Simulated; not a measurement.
# OC2H4, a composed functional: a self-consistent calculation at fixed positions

Program: an electronic-structure code (development build), plane waves with its own PAW datasets. The system is an isolated atom, molecule or cluster in a periodic box.

## Input

Lengths are in Å, energies in eV and positions fractional. Keys for the starting density, mixing and convergence are left out.

```yaml
crystal:
  lattice:
    - [9.804978, 0.0, 0.0]
    - [0.0, 9.608393, 0.0]
    - [0.0, 0.0, 9.943101]
  atoms:
    - { symbol: O, position: [0.403083654, 0.395705633, 0.627626192], spin: 0.42 }
    - { symbol: C, position: [0.502327275, 0.448080954, 0.570367135], spin: 2.49 }
    - { symbol: C, position: [0.483350652, 0.50181495, 0.423142717], spin: 2.49 }
    - { symbol: H, position: [0.596916346, 0.464050187, 0.621831704], spin: 0.6 }
    - { symbol: H, position: [0.421154742, 0.426023895, 0.372373808], spin: 0.6 }
    - { symbol: H, position: [0.440976309, 0.604294367, 0.427279542], spin: 0.6 }
    - { symbol: H, position: [0.585164291, 0.508903323, 0.382148629], spin: 0.6 }
kpoints:
  mp_grid: { grid: [1, 1, 1], shift: [0.0, 0.0, 0.0] }
magnetization:
  spin_polarized: true
scf:
  occupations: { method: gaussian, width: 0.1236 }
hamiltonian:
  pseudopotentials: { kind: paw }
  xc: { exchange: { slater: 0.42, pbe: 0.58 }, correlation: pbesol }
basis:
  ecutwfc: 420
total_charge: -1
```

## Result

- Free energy: -1115.5672 eV per cell, -159.3667 eV per atom (its zero depends on the PAW datasets)
- Valence electrons: 19
- Spin: collinear
- Total spin moment of the cell: about 0.9 μB

Electrons near each atom are the smooth valence density's integral over a sphere (radii in Å: O 0.95, C 1.06, H 0.66). The spheres may overlap, only waves up to 11 Å⁻¹ are summed, and the values aren't ionic charges. The spin moments are the program's own, from other spheres that don't overlap.

| Atom | Electrons | Spin moment, μB |
|---|---|---|
| O 1 | 5.89 | 0.04 |
| C 2 | 4.99 | 0.03 |
| C 3 | 4.64 | 0.00 |
| H 4 | 0.90 | 0.00 |
| H 5 | 0.88 | 0.00 |
| H 6 | 0.88 | 0.00 |
| H 7 | 0.88 | 0.00 |

Long-wave Fourier components of the smooth valence density, as its integral over the cell times exp(-iG·r), in electrons:

| h k l | d, Å | Re | Im |
|---|---|---|---|
| 0 0 1 | 9.943 | -13.8 | 3.06 |
| 1 0 0 | 9.805 | -15.7 | -3.56 |
| 0 1 0 | 9.608 | -15.5 | -4.83 |
| 1 0 1 | 6.981 | 13.9 | 0.18 |
| 1 0 -1 | 6.981 | 10.3 | 4.85 |
| 0 1 1 | 6.910 | 15.2 | 1.19 |
| 0 1 -1 | 6.910 | 8.70 | 5.56 |
| 1 1 0 | 6.863 | 11.6 | 6.71 |
| 1 -1 0 | 6.863 | 15.6 | -1.28 |
| 1 1 1 | 5.648 | -13.2 | -4.39 |
| 1 1 -1 | 5.648 | -5.31 | -4.92 |
| 1 -1 1 | 5.648 | -10.4 | 3.79 |
| 1 -1 -1 | 5.648 | -13.2 | -2.01 |
| 0 0 2 | 4.972 | 4.25 | -3.72 |

This state isn't known to be the ground state.
